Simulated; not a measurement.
# B4Ru5, r2SCAN: a self-consistent calculation at fixed positions

Program: an electronic-structure code (development build), plane waves with its own PAW datasets. The system is an isolated atom, molecule or cluster in a periodic box.

## Input

Lengths are in Å, energies in eV and positions fractional. Keys for the starting density, mixing and convergence are left out.

```yaml
crystal:
  lattice:
    - [15.711323, 0.0, 0.0]
    - [0.0, 15.711323, 0.0]
    - [0.0, 0.0, 15.711323]
  atoms:
    - { symbol: B, position: [0.378030604, 0.5, 0.430738142] }
    - { symbol: Ru, position: [0.378030604, 0.378030604, 0.5], spin: 2 }
    - { symbol: Ru, position: [0.378030604, 0.621969396, 0.5], spin: 2 }
    - { symbol: B, position: [0.621969396, 0.5, 0.430738142] }
    - { symbol: Ru, position: [0.621969396, 0.378030604, 0.5], spin: 2 }
    - { symbol: Ru, position: [0.5, 0.5, 0.5], spin: 2 }
    - { symbol: B, position: [0.5, 0.378030604, 0.569261858] }
    - { symbol: Ru, position: [0.621969396, 0.621969396, 0.5], spin: 2 }
    - { symbol: B, position: [0.5, 0.621969396, 0.569261858] }
kpoints:
  mp_grid: { grid: [1, 1, 1], shift: [0.0, 0.0, 0.0] }
magnetization:
  spin_polarized: true
scf:
  occupations: { method: cold, width: 0.0194 }
hamiltonian:
  pseudopotentials: { kind: paw }
  xc: r2scan
basis:
  ecutwfc: 500
```

## Result

- Free energy: -30056.4294 eV per cell, -3339.6033 eV per atom (its zero depends on the PAW datasets)
- Energy extrapolated to zero smearing: -30056.4294 eV per cell
- Valence electrons: 92
- k-points at the start of the run: 1 (the crystal's symmetry wasn't imposed)
- Spin: collinear
- Total spin moment of the cell: about 6.0 μB

Electrons near each atom are the smooth valence density's integral over a sphere (radii in Å: B 1.15, Ru 1.40). The spheres may overlap, only waves up to 11 Å⁻¹ are summed, and the values aren't ionic charges. The spin moments are the program's own, from other spheres that don't overlap.

| Atom | Electrons | Spin moment, μB |
|---|---|---|
| B 1 | 2.50 | -0.24 |
| Ru 2 | 14.87 | 1.29 |
| Ru 3 | 14.87 | 1.29 |
| B 4 | 2.50 | -0.24 |
| Ru 5 | 14.87 | 1.29 |
| Ru 6 | 15.28 | 0.46 |
| B 7 | 2.51 | -0.30 |
| Ru 8 | 14.87 | 1.29 |
| B 9 | 2.51 | -0.30 |

Long-wave Fourier components of the smooth valence density, as its integral over the cell times exp(-iG·r), in electrons:

| h k l | d, Å | Re | Im |
|---|---|---|---|
| 0 0 1 | 15.711 | -88.8 | 0.01 |
| 0 1 0 | 15.711 | -71.0 | 0.00 |
| 1 0 0 | 15.711 | -71.1 | 0.00 |
| 0 1 1 | 11.110 | 68.5 | 0.71 |
| 0 1 -1 | 11.110 | 68.5 | -0.71 |
| 1 0 1 | 11.110 | 68.5 | -0.73 |
| 1 0 -1 | 11.110 | 68.5 | 0.73 |
| 1 1 0 | 11.110 | 55.6 | 0.00 |
| 1 -1 0 | 11.110 | 55.6 | 0.00 |
| 1 1 1 | 9.071 | -53.6 | 0.01 |
| 1 1 -1 | 9.071 | -53.6 | -0.01 |
| 1 -1 1 | 9.071 | -53.6 | 0.01 |
| 1 -1 -1 | 9.071 | -53.6 | -0.01 |
| 0 0 2 | 7.856 | 80.2 | 0.01 |

This state isn't known to be the ground state.
